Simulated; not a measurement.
# Sn2La2Au2, r2SCAN: a self-consistent calculation at fixed positions

Program: an electronic-structure code (development build), plane waves with its own PAW datasets. The cell is a known structure type with other elements put in, at an estimated volume. It was generated, and needn't be a real material.

## Input

Lengths are in Å, energies in eV and positions fractional. Keys for the starting density, mixing and convergence are left out.

```yaml
crystal:
  lattice:
    - [2.366346, 4.098631, 0.0]
    - [-2.366346, 4.098631, 0.0]
    - [0.0, 0.0, 7.527181]
  atoms:
    - { symbol: Sn, position: [0.6667, 0.6666, 0.47249] }
    - { symbol: Sn, position: [0.3334, 0.3333, 0.97249] }
    - { symbol: La, position: [0.0, 0.0, 0.2498] }
    - { symbol: La, position: [0.0, 0.0, 0.7498] }
    - { symbol: Au, position: [0.6667, 0.6666, 0.07] }
    - { symbol: Au, position: [0.3334, 0.3333, 0.57] }
kpoints:
  mp_grid: { grid: [5, 5, 3], shift: [0.0, 0.0, 0.0] }
magnetization:
  spin_polarized: false
scf:
  occupations: { method: fermi_dirac }
  lower_state_search: "off"
hamiltonian:
  pseudopotentials: { kind: paw }
  xc: r2scan
basis:
  ecutwfc: 500
```

## Result

- Free energy: -50939.0893 eV per cell, -8489.8482 eV per atom (its zero depends on the PAW datasets)
- Energy extrapolated to zero smearing: -50939.0773 eV per cell
- Valence electrons: 88
- k-points at the start of the run: 24
- Spin: not polarised

Electrons near each atom are the smooth valence density's integral over a sphere (radii in Å: Sn 1.40, La 1.40, Au 1.40). The spheres may overlap, only waves up to 11 Å⁻¹ are summed, and the values aren't ionic charges.

| Atom | Electrons |
|---|---|
| Sn 1 | 12.43 |
| Sn 2 | 12.43 |
| La 3 | 8.26 |
| La 4 | 8.26 |
| Au 5 | 17.99 |
| Au 6 | 17.99 |

Long-wave Fourier components of the smooth valence density, as its integral over the cell times exp(-iG·r), in electrons:

| h k l | d, Å | Re | Im |
|---|---|---|---|
| 0 1 0 | 4.099 | -12.7 | -0.01 |
| 1 0 0 | 4.099 | -12.7 | 0.01 |
| 1 1 0 | 4.099 | -12.6 | 0.00 |
| 0 0 2 | 3.764 | 24.9 | -14.9 |
| 0 1 1 | 3.600 | 12.8 | 5.08 |
| 0 1 -1 | 3.600 | -12.8 | 5.07 |
| 1 0 1 | 3.600 | 12.8 | 5.07 |
| 1 0 -1 | 3.600 | -12.8 | 5.08 |
| 1 1 1 | 3.600 | -12.8 | -5.08 |
| 1 1 -1 | 3.600 | 12.8 | -5.08 |
| 0 1 2 | 2.772 | -20.9 | 5.73 |
| 0 1 -2 | 2.772 | -20.9 | -5.74 |
| 1 0 2 | 2.772 | -20.9 | 5.74 |
| 1 0 -2 | 2.772 | -20.9 | -5.73 |

This state isn't known to be the ground state.
